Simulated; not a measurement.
# Na2B2Sn8, a composed functional: a self-consistent calculation at fixed positions

Program: an electronic-structure code (development build), plane waves with its own PAW datasets. The cell is a known structure type with other elements put in, at an estimated volume. It was generated, and needn't be a real material.

## Input

Lengths are in Å, energies in eV and positions fractional. Keys for the starting density, mixing and convergence are left out.

```yaml
crystal:
  lattice:
    - [4.206822, 3.853074, 0.0]
    - [4.206822, -3.853074, 0.0]
    - [0.0, 0.0, -8.358018]
  atoms:
    - { symbol: Na, position: [0.6552, 0.3448, 0.75] }
    - { symbol: Na, position: [0.3448, 0.6552, 0.25] }
    - { symbol: B, position: [0.1608, 0.8392, 0.75] }
    - { symbol: B, position: [0.8392, 0.1608, 0.25] }
    - { symbol: Sn, position: [0.292, 0.708, 0.9154] }
    - { symbol: Sn, position: [0.708, 0.292, 0.4154] }
    - { symbol: Sn, position: [0.708, 0.292, 0.0846] }
    - { symbol: Sn, position: [0.292, 0.708, 0.5846] }
    - { symbol: Sn, position: [0.1956, 0.1332, 0.75] }
    - { symbol: Sn, position: [0.8044, 0.8668, 0.25] }
    - { symbol: Sn, position: [0.1332, 0.1956, 0.25] }
    - { symbol: Sn, position: [0.8668, 0.8044, 0.75] }
kpoints:
  mp_grid: { grid: [3, 3, 2], shift: [0.0, 0.0, 0.5] }
magnetization:
  spin_polarized: false
scf:
  occupations: { method: cold, width: 0.0559 }
  lower_state_search: "off"
hamiltonian:
  pseudopotentials: { kind: paw }
  xc:
    exchange: { pbe: { weight: 1.0, kappa: 0.534, mu: 0.1521 } }
    correlation: pbesol
basis:
  ecutwfc: 420
```

## Result

- Free energy: -51003.4714 eV per cell, -4250.2893 eV per atom (its zero depends on the PAW datasets)
- Energy extrapolated to zero smearing: -51003.4699 eV per cell
- Valence electrons: 136
- k-points at the start of the run: 4
- Spin: not polarised

Electrons near each atom are the smooth valence density's integral over a sphere (radii in Å: Na 1.40, B 1.15, Sn 1.40). The spheres may overlap, only waves up to 11 Å⁻¹ are summed, and the values aren't ionic charges.

| Atom | Electrons |
|---|---|
| Na 1 | 8.49 |
| Na 2 | 8.49 |
| B 3 | 5.64 |
| B 4 | 5.64 |
| Sn 5 | 12.88 |
| Sn 6 | 12.88 |
| Sn 7 | 12.88 |
| Sn 8 | 12.88 |
| Sn 9 | 12.89 |
| Sn 10 | 12.89 |
| Sn 11 | 12.89 |
| Sn 12 | 12.89 |

Long-wave Fourier components of the smooth valence density, as its integral over the cell times exp(-iG·r), in electrons:

| h k l | d, Å | Re | Im |
|---|---|---|---|
| 0 1 0 | 5.683 | 4.85 | 0.00 |
| 1 0 0 | 5.683 | 4.85 | 0.00 |
| 0 1 1 | 4.699 | -16.8 | 0.00 |
| 0 1 -1 | 4.699 | 16.8 | 0.00 |
| 1 0 1 | 4.699 | 16.8 | 0.00 |
| 1 0 -1 | 4.699 | -16.8 | 0.00 |
| 1 1 0 | 4.207 | 40.8 | 0.00 |
| 0 0 2 | 4.179 | -40.3 | 0.00 |
| 1 -1 0 | 3.853 | -4.81 | 0.00 |
| 1 -1 1 | 3.499 | 21.1 | 0.00 |
| 1 -1 -1 | 3.499 | -21.1 | 0.00 |
| 0 1 2 | 3.367 | -16.8 | 0.00 |
| 0 1 -2 | 3.367 | -16.8 | 0.00 |
| 1 0 2 | 3.367 | -16.8 | 0.00 |

This state isn't known to be the ground state.
